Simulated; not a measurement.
# CH4, r2SCAN0: a self-consistent calculation at fixed positions

Program: an electronic-structure code (development build), plane waves with its own PAW datasets. The system is an isolated atom, molecule or cluster in a periodic box.

## Input

Lengths are in Å, energies in eV and positions fractional. Keys for the starting density, mixing and convergence are left out.

```yaml
crystal:
  lattice:
    - [12.300113, 0.0, 0.0]
    - [0.0, 12.318757, 0.0]
    - [0.0, 0.0, 12.37333]
  atoms:
    - { symbol: C, position: [0.490047573, 0.506001889, 0.504222812] }
    - { symbol: H, position: [0.433630795, 0.432974507, 0.534084827] }
    - { symbol: H, position: [0.566369205, 0.490329422, 0.521374965] }
    - { symbol: H, position: [0.45668533, 0.567025493, 0.568935152] }
    - { symbol: H, position: [0.45716526, 0.530999739, 0.431064848] }
kpoints:
  mp_grid: { grid: [1, 1, 1], shift: [0, 0, 0] }
magnetization:
  spin_polarized: false
scf:
  occupations: { method: gaussian, width: 0.034 }
hamiltonian:
  pseudopotentials: { kind: paw }
  xc: r2scan0
basis:
  ecutwfc: 500
```

## Result

- Free energy: -315.8593 eV per cell, -63.1719 eV per atom (its zero depends on the PAW datasets)
- Valence electrons: 8
- k-points at the start of the run: 1
- Spin: not polarised

Electrons near each atom are the smooth valence density's integral over a sphere (radii in Å: C 1.06, H 0.66). The spheres may overlap, only waves up to 11 Å⁻¹ are summed, and the values aren't ionic charges.

| Atom | Electrons |
|---|---|
| C 1 | 4.59 |
| H 2 | 0.76 |
| H 3 | 1.02 |
| H 4 | 0.79 |
| H 5 | 0.94 |

Long-wave Fourier components of the smooth valence density, as its integral over the cell times exp(-iG·r), in electrons:

| h k l | d, Å | Re | Im |
|---|---|---|---|
| 0 0 1 | 12.373 | -7.57 | 0.43 |
| 0 1 0 | 12.319 | -7.58 | 0.27 |
| 1 0 0 | 12.300 | -7.54 | -0.76 |
| 0 1 1 | 8.730 | 7.16 | -0.61 |
| 0 1 -1 | 8.730 | 7.18 | 0.15 |
| 1 0 1 | 8.723 | 7.19 | 0.29 |
| 1 0 -1 | 8.723 | 7.09 | 1.09 |
| 1 1 0 | 8.704 | 7.16 | 0.40 |
| 1 -1 0 | 8.704 | 7.13 | 0.96 |
| 1 1 1 | 7.119 | -6.81 | -0.04 |
| 1 1 -1 | 7.119 | -6.76 | -0.73 |
| 1 -1 1 | 7.119 | -6.80 | -0.50 |
| 1 -1 -1 | 7.119 | -6.71 | -1.21 |
| 0 0 2 | 6.187 | 6.42 | -0.78 |

This state isn't known to be the ground state.
